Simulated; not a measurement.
# Pt7Se4Sm3, PBE: a self-consistent calculation at fixed positions

Program: an electronic-structure code (development build), plane waves with its own PAW datasets. The cell is a slab in vacuum. It was generated, and needn't be a real material.

## Input

Lengths are in Å, energies in eV and positions fractional. Keys for the starting density, mixing and convergence are left out.

```yaml
crystal:
  lattice:
    - [4.129614, 0.0, 0.0]
    - [-1.858139, 7.972727, 0.0]
    - [0.0, 0.0, 16.446923]
  atoms:
    - { symbol: Pt, position: [0.352578, 0.523439, 0.418793] }
    - { symbol: Pt, position: [0.156011, 0.178666, 0.244307] }
    - { symbol: Se, position: [0.221933, 0.288096, 0.092564] }
    - { symbol: Se, position: [0.913263, 0.634597, 0.118909] }
    - { symbol: Pt, position: [0.402597, 0.60266, 0.036515] }
    - { symbol: Pt, position: [0.748022, 0.331602, 0.177067] }
    - { symbol: Sm, position: [0.34366, 0.524385, 0.242423] }
    - { symbol: Sm, position: [0.150916, 0.150523, 0.426255] }
    - { symbol: Pt, position: [0.754785, 0.377466, 0.330875] }
    - { symbol: Sm, position: [0.552076, 0.938349, 0.103899] }
    - { symbol: Se, position: [0.56083, 0.006492, 0.291759] }
    - { symbol: Se, position: [0.939035, 0.681462, 0.389959] }
    - { symbol: Pt, position: [0.544233, 0.881296, 0.443462] }
    - { symbol: Pt, position: [0.059798, 0.837805, 0.225774] }
kpoints:
  mp_grid: { grid: [5, 3, 1], shift: [0.5, 0.0, 0.0] }
magnetization:
  spin_polarized: false
scf:
  occupations: { method: fermi_dirac }
  lower_state_search: "off"
hamiltonian:
  pseudopotentials: { kind: paw }
  xc: pbe
basis:
  ecutwfc: 420
```

## Result

- Free energy: -134261.6396 eV per cell, -9590.1171 eV per atom (its zero depends on the PAW datasets)
- Energy extrapolated to zero smearing: -134260.3724 eV per cell
- Valence electrons: 238
- k-points at the start of the run: 8
- Spin: not polarised

Electrons near each atom are the smooth valence density's integral over a sphere (radii in Å: Pt 1.40, Se 1.40, Sm 1.40). The spheres may overlap, only waves up to 11 Å⁻¹ are summed, and the values aren't ionic charges.

| Atom | Electrons |
|---|---|
| Pt 1 | 17.09 |
| Pt 2 | 17.24 |
| Se 3 | 15.17 |
| Se 4 | 15.38 |
| Pt 5 | 16.97 |
| Pt 6 | 17.39 |
| Sm 7 | 14.00 |
| Sm 8 | 13.70 |
| Pt 9 | 17.16 |
| Sm 10 | 13.72 |
| Se 11 | 15.17 |
| Se 12 | 15.16 |
| Pt 13 | 16.88 |
| Pt 14 | 17.16 |

Long-wave Fourier components of the smooth valence density, as its integral over the cell times exp(-iG·r), in electrons:

| h k l | d, Å | Re | Im |
|---|---|---|---|
| 0 0 1 | 16.447 | -4.59 | -162 |
| 0 0 2 | 8.223 | -20.3 | 2.28 |
| 0 1 0 | 7.973 | -19.2 | 2.60 |
| 0 1 1 | 7.174 | -21.8 | 7.33 |
| 0 1 -1 | 7.174 | -4.54 | -11.0 |
| 0 1 2 | 5.724 | -13.4 | 27.0 |
| 0 1 -2 | 5.724 | -5.22 | 21.3 |
| 0 0 3 | 5.482 | -7.83 | -44.8 |
| 0 1 3 | 4.517 | 7.73 | 20.0 |
| 0 1 -3 | 4.517 | -31.4 | -17.6 |
| 0 0 4 | 4.112 | -9.68 | 15.1 |
| 1 0 0 | 4.022 | -8.88 | -15.0 |
| 0 2 0 | 3.986 | 3.00 | -0.07 |
| 1 -1 0 | 3.972 | 2.00 | 9.98 |

This state isn't known to be the ground state.
